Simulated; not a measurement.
# IrBaO3, PBE +U: a self-consistent calculation at fixed positions

Program: an electronic-structure code (development build), plane waves with its own PAW datasets. The cell is strained, with displaced atoms. It was generated, and needn't be a real material.

## Input

Lengths are in Å, energies in eV and positions fractional. Keys for the starting density, mixing and convergence are left out.

```yaml
crystal:
  lattice:
    - [4.137812, 0.016125, 0.008318]
    - [0.016125, 4.144396, -0.006271]
    - [0.008318, -0.006271, 4.16721]
  atoms:
    - { symbol: Ir, position: [0.997192, 0.006479, 0.998048] }
    - { symbol: Ba, position: [0.494455, 0.494609, 0.494918] }
    - { symbol: O, position: [0.496228, 0.98853, 0.003956] }
    - { symbol: O, position: [0.002892, 0.49373, 0.005356] }
    - { symbol: O, position: [0.986059, 0.998805, 0.498969] }
kpoints:
  mp_grid: { grid: [4, 4, 4], shift: [0.0, 0.0, 0.0] }
magnetization:
  spin_polarized: true
scf:
  occupations: { method: fermi_dirac, width: 0.1423 }
hamiltonian:
  pseudopotentials: { kind: paw }
  xc: pbe
  hubbard:
    projectors: all-electron-ortho-atomic
    sites: [{ species: Ir, l: d, u: 2.02, j: 0.8 }]
basis:
  ecutwfc: 420
```

## Result

- Free energy: -19586.1875 eV per cell, -3917.2375 eV per atom (its zero depends on the PAW datasets)
- Energy extrapolated to zero smearing: -19586.0685 eV per cell
- Valence electrons: 45
- k-points at the start of the run: 36
- Spin: collinear
- Total spin moment of the cell: about -0.7 μB

Electrons near each atom are the smooth valence density's integral over a sphere (radii in Å: Ir 1.40, Ba 1.40, O 0.95). The spheres may overlap, only waves up to 11 Å⁻¹ are summed, and the values aren't ionic charges. The spin moments are the program's own, from other spheres that don't overlap.

| Atom | Electrons | Spin moment, μB |
|---|---|---|
| Ir 1 | 16.02 | -0.30 |
| Ba 2 | 7.37 | 0.00 |
| O 3 | 5.64 | -0.09 |
| O 4 | 5.64 | -0.09 |
| O 5 | 5.63 | -0.08 |

Eigenvalues of the Hubbard occupation matrices (spin up; spin down):

- Ir 1 5d: 0.45 0.45 0.82 0.83 0.83; 0.46 0.47 0.94 0.94 0.94

Long-wave Fourier components of the smooth valence density, as the integral over the cell of the density times exp(-iG·r), in electrons:

| h k l | d, Å | Re | Im |
|---|---|---|---|
| 0 0 1 | 4.167 | 12.2 | -0.36 |
| 0 1 0 | 4.144 | 12.1 | -0.48 |
| 1 0 0 | 4.138 | 12.1 | 0.27 |
| 0 1 -1 | 2.943 | 8.42 | -0.41 |
| 1 0 1 | 2.942 | 8.44 | -0.14 |
| 1 1 0 | 2.940 | 8.43 | -0.10 |
| 0 1 1 | 2.934 | 8.39 | 0.06 |
| 1 0 -1 | 2.930 | 8.41 | -0.45 |
| 1 -1 0 | 2.917 | 8.32 | 1.39 |
| 1 1 1 | 2.403 | -5.55 | -0.89 |
| 1 1 -1 | 2.401 | -5.54 | -1.35 |
| 1 -1 1 | 2.395 | -5.55 | 0.78 |
| 1 -1 -1 | 2.384 | -5.53 | 0.32 |
| 0 0 2 | 2.084 | 16.7 | -0.10 |

This state isn't known to be the ground state.
